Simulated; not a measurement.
# Br4Se4, PBE with spin-orbit coupling: a self-consistent calculation at fixed positions

Program: an electronic-structure code (development build), plane waves with its own PAW datasets. The cell is a known structure type with other elements put in, at an estimated volume. It was generated, and needn't be a real material.

## Input

Lengths are in Å, energies in eV and positions fractional. Keys for the starting density, mixing and convergence are left out.

```yaml
crystal:
  lattice:
    - [-13.943722, 0.0, 0.0]
    - [0.0, -3.508154, 2.710705]
    - [0.0, 3.508154, 2.710705]
  atoms:
    - { symbol: Br, position: [0.83814, 0.94333, 0.05667] }
    - { symbol: Br, position: [0.16186, 0.05667, 0.94333] }
    - { symbol: Br, position: [0.66186, 0.44333, 0.55667] }
    - { symbol: Br, position: [0.33814, 0.55667, 0.44333] }
    - { symbol: Se, position: [0.9532, 0.1903, 0.4087] }
    - { symbol: Se, position: [0.0468, 0.4087, 0.1903] }
    - { symbol: Se, position: [0.5468, 0.6903, 0.9087] }
    - { symbol: Se, position: [0.4532, 0.9087, 0.6903] }
kpoints:
  mp_grid: { grid: [2, 4, 4], shift: [0.5, 0.0, 0.0] }
magnetization:
  noncollinear: true
  spin_orbit: true
scf:
  occupations: { method: fermi_dirac }
hamiltonian:
  pseudopotentials: { kind: paw_fr }
  xc: pbe
basis:
  ecutwfc: 420
```

## Result

- Free energy: -33010.2417 eV per cell, -4126.2802 eV per atom (its zero depends on the PAW datasets)
- Energy extrapolated to zero smearing: -33010.2417 eV per cell
- Valence electrons: 92
- k-points at the start of the run: 7
- Spin: spinor wavefunctions, with every site's spin moment under 0.01 μB

Electrons near each atom are the smooth valence density's integral over a sphere (radii in Å: Br 1.40, Se 1.40). The spheres may overlap, only waves up to 11 Å⁻¹ are summed, and the values aren't ionic charges.

| Atom | Electrons |
|---|---|
| Br 1 | 6.08 |
| Br 2 | 6.08 |
| Br 3 | 6.08 |
| Br 4 | 6.08 |
| Se 5 | 15.40 |
| Se 6 | 15.40 |
| Se 7 | 15.40 |
| Se 8 | 15.40 |

Long-wave Fourier components of the smooth valence density, as its integral over the cell times exp(-iG·r), in electrons:

| h k l | d, Å | Re | Im |
|---|---|---|---|
| 2 0 0 | 6.972 | 38.1 | 0.00 |
| 1 0 1 | 4.100 | -3.02 | -35.7 |
| 1 0 -1 | 4.100 | -3.02 | 35.7 |
| 1 1 0 | 4.100 | -3.02 | -35.7 |
| 1 -1 0 | 4.100 | -3.02 | 35.7 |
| 2 0 1 | 3.654 | -0.44 | -15.9 |
| 2 0 -1 | 3.654 | 0.44 | -15.9 |
| 2 1 0 | 3.654 | 0.44 | 15.9 |
| 2 -1 0 | 3.654 | -0.44 | 15.9 |
| 0 1 -1 | 3.508 | 20.2 | 0.00 |
| 4 0 0 | 3.486 | 9.49 | 0.00 |
| 1 1 -1 | 3.402 | -20.8 | 0.00 |
| 1 -1 1 | 3.402 | 20.8 | 0.00 |
| 3 0 1 | 3.152 | -18.2 | -20.9 |

This state isn't known to be the ground state.
